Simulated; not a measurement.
# Rb2Li2Al2O8, PBE: a self-consistent calculation at fixed positions

Program: an electronic-structure code (development build), plane waves with its own PAW datasets. The cell is a known structure type with other elements put in, at an estimated volume. It was generated, and needn't be a real material.

## Input

Lengths are in Å, energies in eV and positions fractional. Keys for the starting density, mixing and convergence are left out.

```yaml
crystal:
  lattice:
    - [5.561401, 0.0, 0.0]
    - [-2.7807, 4.816317, 0.0]
    - [0.0, 0.0, 9.311757]
  atoms:
    - { symbol: Rb, position: [0.0, 0.0, 0.0] }
    - { symbol: Rb, position: [0.0, 0.0, 0.5] }
    - { symbol: Li, position: [0.3333, 0.6667, 0.18] }
    - { symbol: Li, position: [0.6666, 0.3333, 0.68] }
    - { symbol: Al, position: [0.3333, 0.6667, 0.792] }
    - { symbol: Al, position: [0.6666, 0.3333, 0.292] }
    - { symbol: O, position: [0.3333, 0.6667, 0.969] }
    - { symbol: O, position: [0.6666, 0.3333, 0.469] }
    - { symbol: O, position: [0.409, 0.368, 0.2345] }
    - { symbol: O, position: [0.041, 0.409, 0.7345] }
    - { symbol: O, position: [0.632, 0.041, 0.2345] }
    - { symbol: O, position: [0.591, 0.632, 0.7345] }
    - { symbol: O, position: [0.959, 0.591, 0.2345] }
    - { symbol: O, position: [0.368, 0.959, 0.7345] }
kpoints:
  mp_grid: { grid: [4, 4, 2], shift: [0.0, 0.0, 0.0] }
magnetization:
  spin_polarized: false
scf:
  occupations: { method: fermi_dirac }
  lower_state_search: "off"
hamiltonian:
  pseudopotentials: { kind: paw }
  xc: pbe
basis:
  ecutwfc: 420
```

## Result

- Free energy: -12555.2729 eV per cell, -896.8052 eV per atom (its zero depends on the PAW datasets)
- Energy extrapolated to zero smearing: -12554.9126 eV per cell
- Valence electrons: 78
- k-points at the start of the run: 20
- Spin: not polarised

Electrons near each atom are the smooth valence density's integral over a sphere (radii in Å: Rb 1.40, Li 1.40, Al 1.40, O 0.95). The spheres may overlap, only waves up to 11 Å⁻¹ are summed, and the values aren't ionic charges.

| Atom | Electrons |
|---|---|
| Rb 1 | 7.44 |
| Rb 2 | 7.44 |
| Li 3 | 3.51 |
| Li 4 | 3.51 |
| Al 5 | 6.43 |
| Al 6 | 6.43 |
| O 7 | 5.57 |
| O 8 | 5.57 |
| O 9 | 5.58 |
| O 10 | 5.58 |
| O 11 | 5.58 |
| O 12 | 5.58 |
| O 13 | 5.58 |
| O 14 | 5.58 |

Long-wave Fourier components of the smooth valence density, as its integral over the cell times exp(-iG·r), in electrons:

| h k l | d, Å | Re | Im |
|---|---|---|---|
| 0 1 0 | 4.816 | -2.53 | 0.00 |
| 1 0 0 | 4.816 | -2.53 | 0.00 |
| 1 -1 0 | 4.816 | -2.53 | 0.00 |
| 0 0 2 | 4.656 | -14.9 | -4.41 |
| 0 1 1 | 4.278 | -5.09 | 10.8 |
| 0 1 -1 | 4.278 | 5.09 | 10.8 |
| 1 0 1 | 4.278 | 5.09 | -10.8 |
| 1 0 -1 | 4.278 | -5.08 | -10.8 |
| 1 -1 1 | 4.278 | -5.09 | 10.8 |
| 1 -1 -1 | 4.278 | 5.08 | 10.8 |
| 0 1 2 | 3.348 | 12.1 | 0.36 |
| 0 1 -2 | 3.348 | 12.1 | -0.36 |
| 1 0 2 | 3.348 | 12.1 | 0.36 |
| 1 0 -2 | 3.348 | 12.1 | -0.36 |

This state isn't known to be the ground state.
